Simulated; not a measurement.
# Al2HgSe4, a composed functional: a self-consistent calculation at fixed positions

Program: an electronic-structure code (development build), plane waves with its own PAW datasets. The cell matches entry 1537368 of the Crystallography Open Database, at 1.033 times its volume per atom.

## Input

Lengths are in Å, energies in eV and positions fractional. Keys for the starting density, mixing and convergence are left out.

```yaml
crystal:
  lattice:
    - [0.0, 5.770647, 0.0]
    - [5.770647, 0.0, 0.0]
    - [2.885323, 2.885323, -5.428937]
  atoms:
    - { symbol: Al, position: [0.75, 0.25, 0.5] }
    - { symbol: Hg, position: [0.0, 0.0, 0.0] }
    - { symbol: Se, position: [0.403, 0.413, 0.724] }
    - { symbol: Se, position: [0.587, 0.127, 0.276] }
    - { symbol: Se, position: [0.873, 0.863, 0.724] }
    - { symbol: Se, position: [0.137, 0.597, 0.276] }
    - { symbol: Al, position: [0.5, 0.5, 0.0] }
kpoints:
  mp_grid: { grid: [4, 4, 4], shift: [0.0, 0.0, 0.0] }
magnetization:
  spin_polarized: false
scf:
  occupations: { method: fermi_dirac, width: 0.1476 }
  lower_state_search: "off"
hamiltonian:
  pseudopotentials: { kind: paw }
  xc:
    exchange: { pbe: { weight: 1.0, kappa: 1.081, mu: 0.1057 } }
    correlation: pbe
basis:
  ecutwfc: 420
```

## Result

- Free energy: -36301.5832 eV per cell, -5185.9405 eV per atom (its zero depends on the PAW datasets)
- Energy extrapolated to zero smearing: -36301.5820 eV per cell
- Valence electrons: 90
- k-points at the start of the run: 14
- Spin: not polarised

Electrons near each atom are the smooth valence density's integral over a sphere (radii in Å: Al 1.40, Hg 1.40, Se 1.40). The spheres may overlap, only waves up to 11 Å⁻¹ are summed, and the values aren't ionic charges.

| Atom | Electrons |
|---|---|
| Al 1 | 2.21 |
| Hg 2 | 18.59 |
| Se 3 | 15.11 |
| Se 4 | 15.11 |
| Se 5 | 15.11 |
| Se 6 | 15.11 |
| Al 7 | 2.25 |

Long-wave Fourier components of the smooth valence density, as its integral over the cell times exp(-iG·r), in electrons:

| h k l | d, Å | Re | Im |
|---|---|---|---|
| 0 0 1 | 5.429 | 7.89 | 0.00 |
| 0 1 0 | 5.096 | 10.6 | -0.25 |
| 0 1 1 | 5.096 | 10.6 | 0.25 |
| 1 0 0 | 5.096 | 10.6 | 0.25 |
| 1 0 1 | 5.096 | 10.6 | -0.25 |
| 1 1 1 | 4.080 | 15.9 | 0.00 |
| 1 -1 0 | 4.080 | 15.9 | 0.00 |
| 1 1 2 | 3.262 | 14.4 | -44.5 |
| 1 -1 1 | 3.262 | 14.4 | 44.5 |
| 1 -1 -1 | 3.262 | 14.4 | -44.5 |
| 1 1 0 | 3.262 | 14.4 | 44.5 |
| 0 1 2 | 3.066 | 17.0 | -1.06 |
| 0 1 -1 | 3.066 | 17.0 | 1.06 |
| 1 0 2 | 3.066 | 17.0 | 1.06 |

This state isn't known to be the ground state.
